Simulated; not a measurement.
# P4NiH, PBE: a self-consistent calculation at fixed positions

Program: an electronic-structure code (development build), plane waves with its own PAW datasets. The cell is a crystal's, with a point defect. It was generated, and needn't be a real material.

## Input

Lengths are in Å, energies in eV and positions fractional. Keys for the starting density, mixing and convergence are left out.

```yaml
crystal:
  lattice:
    - [-0.044052, 5.75279, -0.001176]
    - [5.609175, -2.918595, -0.060381]
    - [2.927097, -0.02057, -5.244754]
  atoms:
    - { symbol: P, position: [0.33815, 0.266104, 0.064541] }
    - { symbol: P, position: [0.076939, 0.736076, 0.928861] }
    - { symbol: P, position: [0.899154, 0.215177, 0.691656] }
    - { symbol: P, position: [0.686038, 0.782551, 0.308248] }
    - { symbol: Ni, position: [0.007738, 0.009607, 0.993405] }
    - { symbol: H, position: [0.469531, 0.218652, 0.62768] }
kpoints:
  mp_grid: { grid: [4, 4, 4], shift: [0.5, 0.5, 0.0] }
magnetization:
  spin_polarized: false
scf:
  occupations: { method: fermi_dirac, width: 0.0512 }
  lower_state_search: "off"
hamiltonian:
  pseudopotentials: { kind: paw }
  xc: pbe
total_charge: 1
basis:
  ecutwfc: 420
```

## Result

- Free energy: -8871.4274 eV per cell, -1478.5712 eV per atom (its zero depends on the PAW datasets)
- Energy extrapolated to zero smearing: -8871.4011 eV per cell
- Valence electrons: 38
- k-points at the start of the run: 32
- Spin: not polarised

Electrons near each atom are the smooth valence density's integral over a sphere (radii in Å: P 1.39, Ni 1.38, H 0.66). The spheres may overlap, only waves up to 11 Å⁻¹ are summed, and the values aren't ionic charges.

| Atom | Electrons |
|---|---|
| P 1 | 4.04 |
| P 2 | 3.89 |
| P 3 | 4.10 |
| P 4 | 4.00 |
| Ni 5 | 18.63 |
| H 6 | 0.42 |

Long-wave Fourier components of the smooth valence density, as its integral over the cell times exp(-iG·r), in electrons:

| h k l | d, Å | Re | Im |
|---|---|---|---|
| 0 0 1 | 5.213 | 19.4 | 1.40 |
| 0 1 1 | 4.998 | 18.8 | 0.37 |
| 1 -1 0 | 4.977 | 18.6 | 0.05 |
| 1 0 0 | 4.918 | 17.7 | -0.30 |
| 0 1 0 | 4.849 | 16.9 | -1.75 |
| 1 -1 -1 | 4.168 | 15.8 | 0.22 |
| 1 0 1 | 4.136 | 16.9 | -0.64 |
| 1 -1 1 | 3.214 | 14.6 | -5.11 |
| 1 0 -1 | 3.197 | 14.3 | -6.99 |
| 1 -2 -1 | 3.126 | 13.4 | 6.72 |
| 1 1 1 | 3.084 | 13.4 | 4.94 |
| 0 1 2 | 3.000 | 7.83 | 0.08 |
| 0 1 -1 | 2.903 | 10.9 | -1.13 |
| 2 -1 0 | 2.876 | 8.27 | 0.11 |

This state isn't known to be the ground state.
